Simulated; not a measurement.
# V15Zr8, r2SCAN: a self-consistent calculation at fixed positions

Program: an electronic-structure code (development build), plane waves with its own PAW datasets. The cell is a crystal's, with a point defect. It was generated, and needn't be a real material.

## Input

Lengths are in Å, energies in eV and positions fractional. Keys for the starting density, mixing and convergence are left out.

```yaml
crystal:
  lattice:
    - [-3.959601, 7.538858, 3.766961]
    - [3.663876, -3.922568, 7.544475]
    - [3.739171, 3.726943, -0.135459]
  atoms:
    - { symbol: V, position: [0.297315, 0.451276, 0.120473], spin: -2.0 }
    - { symbol: V, position: [0.315788, 0.972449, 0.567458], spin: 2.0 }
    - { symbol: V, position: [0.81242, 0.224637, 0.839714], spin: 2.0 }
    - { symbol: V, position: [0.806588, 0.719414, 0.325437], spin: 2.0 }
    - { symbol: V, position: [0.036098, 0.35554, 0.949844], spin: -2.0 }
    - { symbol: V, position: [0.062265, 0.854816, 0.43592], spin: 2.0 }
    - { symbol: V, position: [0.541192, 0.583414, 0.236016], spin: -2.0 }
    - { symbol: V, position: [0.564536, 0.101057, 0.72576], spin: -2.0 }
    - { symbol: V, position: [0.324279, 0.481163, 0.581515], spin: -2.0 }
    - { symbol: V, position: [0.318117, 0.967059, 0.06116], spin: 2.0 }
    - { symbol: V, position: [0.816916, 0.22286, 0.346766], spin: 2.0 }
    - { symbol: V, position: [0.826932, 0.731442, 0.872788], spin: 2.0 }
    - { symbol: V, position: [0.314899, 0.717324, 0.347975], spin: 2.0 }
    - { symbol: V, position: [0.339347, 0.244937, 0.817505], spin: 2.0 }
    - { symbol: V, position: [0.798766, 0.455736, 0.064289], spin: -2.0 }
    - { symbol: Zr, position: [0.992301, 0.987094, 0.022578] }
    - { symbol: Zr, position: [0.996525, 0.497209, 0.493742] }
    - { symbol: Zr, position: [0.515425, 0.761649, 0.691361] }
    - { symbol: Zr, position: [0.504822, 0.239979, 0.253287] }
    - { symbol: Zr, position: [0.145246, 0.191367, 0.417384] }
    - { symbol: Zr, position: [0.141798, 0.709834, 0.9435] }
    - { symbol: Zr, position: [0.629866, 0.943136, 0.163098] }
    - { symbol: Zr, position: [0.634433, 0.448134, 0.66069] }
kpoints:
  mp_grid: { grid: [2, 2, 4], shift: [0.0, 0.5, 0.0] }
magnetization:
  spin_polarized: true
scf:
  occupations: { method: fermi_dirac }
hamiltonian:
  pseudopotentials: { kind: paw }
  xc: r2scan
basis:
  ecutwfc: 500
```

## Result

- Free energy: -77310.8673 eV per cell, -3361.3421 eV per atom (its zero depends on the PAW datasets)
- Energy extrapolated to zero smearing: -77310.3751 eV per cell
- Valence electrons: 291
- k-points at the start of the run: 8
- Spin: collinear

Electrons near each atom are the smooth valence density's integral over a sphere (radii in Å: V 1.40, Zr 1.40). The spheres may overlap, only waves up to 11 Å⁻¹ are summed, and the values aren't ionic charges. The spin moments are the program's own, from other spheres that don't overlap.

| Atom | Electrons | Spin moment, μB |
|---|---|---|
| V 1 | 12.29 | 1.13 |
| V 2 | 12.22 | 0.95 |
| V 3 | 12.35 | 1.35 |
| V 4 | 12.22 | 1.43 |
| V 5 | 12.23 | -1.48 |
| V 6 | 12.15 | -1.96 |
| V 7 | 12.30 | -1.16 |
| V 8 | 12.21 | -1.81 |
| V 9 | 12.33 | -0.65 |
| V 10 | 12.22 | 1.23 |
| V 11 | 12.15 | 1.70 |
| V 12 | 12.17 | 1.30 |
| V 13 | 12.25 | 1.06 |
| V 14 | 12.21 | 1.02 |
| V 15 | 12.33 | -0.98 |
| Zr 16 | 9.99 | -0.17 |
| Zr 17 | 9.93 | -0.02 |
| Zr 18 | 9.98 | 0.02 |
| Zr 19 | 10.00 | -0.05 |
| Zr 20 | 9.94 | -0.03 |
| Zr 21 | 9.97 | 0.09 |
| Zr 22 | 9.95 | -0.14 |
| Zr 23 | 9.97 | 0.00 |

Long-wave Fourier components of the smooth valence density, as its integral over the cell times exp(-iG·r), in electrons:

| h k l | d, Å | Re | Im |
|---|---|---|---|
| 0 1 0 | 9.105 | -11.8 | -3.84 |
| 1 0 0 | 8.849 | -8.20 | -8.49 |
| 1 -1 0 | 6.997 | -8.99 | -11.5 |
| 1 1 0 | 5.848 | 1.67 | -7.26 |
| 0 0 1 | 5.099 | 5.67 | -11.4 |
| 1 0 1 | 5.011 | 11.9 | 9.80 |
| 1 -1 1 | 4.573 | 4.83 | -8.63 |
| 0 2 0 | 4.552 | -10.2 | 7.95 |
| 0 1 1 | 4.464 | 16.5 | -4.14 |
| 0 1 -1 | 4.434 | -16.0 | -14.6 |
| 2 0 0 | 4.424 | -16.0 | 24.6 |
| 1 -2 0 | 4.377 | -29.5 | -38.9 |
| 2 -1 0 | 4.290 | 2.86 | -9.81 |
| 1 1 1 | 4.227 | -16.3 | -13.8 |

This state isn't known to be the ground state.
